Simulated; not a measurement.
# Ga2Cd2Br2S4, PBE: a self-consistent calculation at fixed positions

Program: an electronic-structure code (development build), plane waves with its own PAW datasets. The cell is a known structure type with other elements put in, then strained and with its atoms displaced. It was generated, and needn't be a real material.

## Input

Lengths are in Å, energies in eV and positions fractional. Keys for the starting density, mixing and convergence are left out.

```yaml
crystal:
  lattice:
    - [-0.010867, 3.88102, 0.013472]
    - [6.404349, -1.958393, 0.022513]
    - [0.14145, -0.03362, -9.511749]
  atoms:
    - { symbol: Ga, position: [0.223949, 0.566856, 0.30804] }
    - { symbol: Ga, position: [0.795944, 0.415076, 0.66584] }
    - { symbol: Cd, position: [0.944229, 0.004081, 0.014814] }
    - { symbol: Cd, position: [0.018106, 0.985444, 0.513083] }
    - { symbol: Br, position: [0.373351, 0.754964, 0.931303] }
    - { symbol: Br, position: [0.653639, 0.258578, 0.090844] }
    - { symbol: S, position: [0.298863, 0.740291, 0.551576] }
    - { symbol: S, position: [0.680572, 0.281809, 0.427564] }
    - { symbol: S, position: [0.860151, 0.841759, 0.264138] }
    - { symbol: S, position: [0.171566, 0.196899, 0.75902] }
kpoints:
  mp_grid: { grid: [5, 3, 2], shift: [0.0, 0.0, 0.5] }
magnetization:
  spin_polarized: false
scf:
  occupations: { method: fermi_dirac }
  lower_state_search: "off"
hamiltonian:
  pseudopotentials: { kind: paw }
  xc: pbe
basis:
  ecutwfc: 420
```

## Result

- Free energy: -33252.5182 eV per cell, -3325.2518 eV per atom (its zero depends on the PAW datasets)
- Energy extrapolated to zero smearing: -33252.4858 eV per cell
- Valence electrons: 104
- k-points at the start of the run: 15
- Spin: not polarised

Electrons near each atom are the smooth valence density's integral over a sphere (radii in Å: Ga 1.40, Cd 1.40, Br 1.40, S 1.32). The spheres may overlap, only waves up to 11 Å⁻¹ are summed, and the values aren't ionic charges.

| Atom | Electrons |
|---|---|
| Ga 1 | 11.58 |
| Ga 2 | 11.71 |
| Cd 3 | 18.84 |
| Cd 4 | 18.85 |
| Br 5 | 6.14 |
| Br 6 | 6.16 |
| S 7 | 5.37 |
| S 8 | 5.21 |
| S 9 | 5.22 |
| S 10 | 5.20 |

Long-wave Fourier components of the smooth valence density, as its integral over the cell times exp(-iG·r), in electrons:

| h k l | d, Å | Re | Im |
|---|---|---|---|
| 0 0 1 | 9.512 | -9.77 | -2.52 |
| 0 1 0 | 6.399 | 18.2 | -0.36 |
| 0 1 1 | 5.335 | 18.1 | -0.75 |
| 0 1 -1 | 5.284 | 0.71 | -1.87 |
| 0 0 2 | 4.756 | 22.4 | -6.71 |
| 0 1 2 | 3.836 | 28.3 | -1.11 |
| 0 1 -2 | 3.799 | 46.2 | 6.11 |
| 1 -1 0 | 3.720 | 10.9 | 3.61 |
| 1 0 0 | 3.708 | 30.0 | 3.05 |
| 1 -1 -1 | 3.476 | -4.45 | 10.5 |
| 1 0 -1 | 3.459 | 1.02 | 4.88 |
| 1 -1 1 | 3.453 | 14.5 | 9.19 |
| 1 0 1 | 3.451 | -10.6 | 6.07 |
| 0 2 0 | 3.199 | 22.8 | 5.31 |

This state isn't known to be the ground state.
